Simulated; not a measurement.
# Ba2YO6Re, PBE: a self-consistent calculation at fixed positions

Program: an electronic-structure code (development build), plane waves with its own PAW datasets. The cell is strained, with displaced atoms. It was generated, and needn't be a real material.

## Input

Lengths are in Å, energies in eV and positions fractional. Keys for the starting density, mixing and convergence are left out.

```yaml
crystal:
  lattice:
    - [-0.241748, 4.232413, 4.318491]
    - [4.301763, -0.05202, 4.128763]
    - [4.286734, 4.027656, -0.036991]
  atoms:
    - { symbol: Ba, position: [0.219881, 0.232425, 0.284306] }
    - { symbol: Ba, position: [0.738737, 0.753713, 0.719315] }
    - { symbol: "Y", position: [0.425114, 0.526716, 0.506736] }
    - { symbol: O, position: [0.790895, 0.259101, 0.234301] }
    - { symbol: O, position: [0.221341, 0.747803, 0.224187] }
    - { symbol: O, position: [0.28102, 0.765767, 0.758942] }
    - { symbol: O, position: [0.775538, 0.236041, 0.757379] }
    - { symbol: O, position: [0.238835, 0.223954, 0.811913] }
    - { symbol: O, position: [0.7804, 0.704851, 0.234069] }
    - { symbol: Re, position: [0.002166, 0.018684, 0.98651] }
kpoints:
  mp_grid: { grid: [4, 4, 4], shift: [0.5, 0.5, 0.0] }
magnetization:
  spin_polarized: false
scf:
  occupations: { method: fermi_dirac }
  lower_state_search: "off"
hamiltonian:
  pseudopotentials: { kind: paw }
  xc: pbe
basis:
  ecutwfc: 420
```

## Result

- Free energy: -30029.4780 eV per cell, -3002.9478 eV per atom (its zero depends on the PAW datasets)
- Energy extrapolated to zero smearing: -30029.3748 eV per cell
- Valence electrons: 82
- k-points at the start of the run: 32
- Spin: not polarised

Electrons near each atom are the smooth valence density's integral over a sphere (radii in Å: Ba 1.40, Y 1.40, O 0.95, Re 1.40). The spheres may overlap, only waves up to 11 Å⁻¹ are summed, and the values aren't ionic charges.

| Atom | Electrons |
|---|---|
| Ba 1 | 7.39 |
| Ba 2 | 7.37 |
| Y 3 | 9.25 |
| O 4 | 5.58 |
| O 5 | 5.80 |
| O 6 | 5.66 |
| O 7 | 5.67 |
| O 8 | 5.77 |
| O 9 | 5.57 |
| Re 10 | 14.10 |

Long-wave Fourier components of the smooth valence density, as its integral over the cell times exp(-iG·r), in electrons:

| h k l | d, Å | Re | Im |
|---|---|---|---|
| 1 0 0 | 5.170 | 8.97 | -3.76 |
| 0 1 0 | 4.875 | 4.40 | -0.04 |
| 0 0 1 | 4.848 | 5.58 | 0.89 |
| 1 1 1 | 4.804 | 6.10 | -2.20 |
| 0 1 1 | 4.405 | 16.7 | 0.32 |
| 1 1 0 | 4.236 | 16.6 | -5.44 |
| 1 0 1 | 4.149 | 16.8 | -2.55 |
| 1 0 -1 | 3.134 | 11.8 | 4.07 |
| 1 -1 0 | 3.112 | 10.6 | 4.04 |
| 2 1 1 | 3.016 | 9.34 | -0.02 |
| 1 2 1 | 2.979 | 11.5 | 3.11 |
| 1 1 2 | 2.936 | 10.4 | 2.15 |
| 0 1 -1 | 2.915 | 10.8 | -5.86 |
| 1 -1 -1 | 2.726 | 5.73 | -3.40 |

This state isn't known to be the ground state.
